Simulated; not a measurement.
# P4Ni4Y2, a composed functional: a self-consistent calculation at fixed positions

Program: an electronic-structure code (development build), plane waves with its own PAW datasets. The cell is strained, with displaced atoms. It was generated, and needn't be a real material.

## Input

Lengths are in Å, energies in eV and positions fractional. Keys for the starting density, mixing and convergence are left out.

```yaml
crystal:
  lattice:
    - [-1.85491, 2.249212, 4.709239]
    - [3.893204, -0.009718, 0.079852]
    - [1.835475, 5.807868, -4.328661]
  atoms:
    - { symbol: P, position: [0.068473, 0.305606, 0.316101] }
    - { symbol: P, position: [0.567663, 0.371167, 0.836808] }
    - { symbol: P, position: [0.447609, 0.590363, 0.193206] }
    - { symbol: P, position: [0.919058, 0.606259, 0.670012] }
    - { symbol: Ni, position: [0.108945, 0.246657, 0.619776] }
    - { symbol: Ni, position: [0.629358, 0.234751, 0.131554] }
    - { symbol: Ni, position: [0.344178, 0.757668, 0.872541] }
    - { symbol: Ni, position: [0.873764, 0.723842, 0.35392] }
    - { symbol: "Y", position: [0.012462, 0.978447, 0.016533] }
    - { symbol: "Y", position: [0.521617, 0.988981, 0.471927] }
kpoints:
  mp_grid: { grid: [4, 5, 3], shift: [0.5, 0.0, 0.5] }
magnetization:
  spin_polarized: false
scf:
  occupations: { method: fermi_dirac }
  lower_state_search: "off"
hamiltonian:
  pseudopotentials: { kind: paw }
  xc: { exchange: { rpw86: 0.69, pbe: 0.31 }, correlation: pbe }
basis:
  ecutwfc: 420
```

## Result

- Free energy: -34251.0912 eV per cell, -3425.1091 eV per atom (its zero depends on the PAW datasets)
- Energy extrapolated to zero smearing: -34251.0251 eV per cell
- Valence electrons: 114
- k-points at the start of the run: 30
- Spin: not polarised

Electrons near each atom are the smooth valence density's integral over a sphere (radii in Å: P 1.39, Ni 1.38, Y 1.40). The spheres may overlap, only waves up to 11 Å⁻¹ are summed, and the values aren't ionic charges.

| Atom | Electrons |
|---|---|
| P 1 | 5.16 |
| P 2 | 4.94 |
| P 3 | 5.15 |
| P 4 | 4.98 |
| Ni 5 | 18.08 |
| Ni 6 | 18.36 |
| Ni 7 | 17.96 |
| Ni 8 | 18.30 |
| Y 9 | 8.99 |
| Y 10 | 9.00 |

Long-wave Fourier components of the smooth valence density, as its integral over the cell times exp(-iG·r), in electrons:

| h k l | d, Å | Re | Im |
|---|---|---|---|
| 0 0 1 | 7.121 | 0.64 | -5.31 |
| 1 0 0 | 5.143 | 3.54 | 0.65 |
| 1 0 -1 | 4.635 | -48.5 | -4.36 |
| 1 0 1 | 3.821 | 9.35 | -0.45 |
| 0 1 0 | 3.642 | 6.11 | -0.11 |
| 0 0 2 | 3.560 | 1.57 | 0.76 |
| 1 -1 -1 | 3.535 | 5.83 | -2.64 |
| 0 1 1 | 3.481 | 2.09 | 1.81 |
| 1 -1 0 | 3.454 | -4.40 | -2.35 |
| 1 0 -2 | 3.249 | -3.72 | 0.03 |
| 0 1 -1 | 3.047 | 2.41 | 2.58 |
| 1 -1 -2 | 2.941 | -5.60 | 7.67 |
| 1 -1 1 | 2.805 | -37.0 | -5.48 |
| 0 1 2 | 2.783 | -36.6 | -4.07 |

This state isn't known to be the ground state.
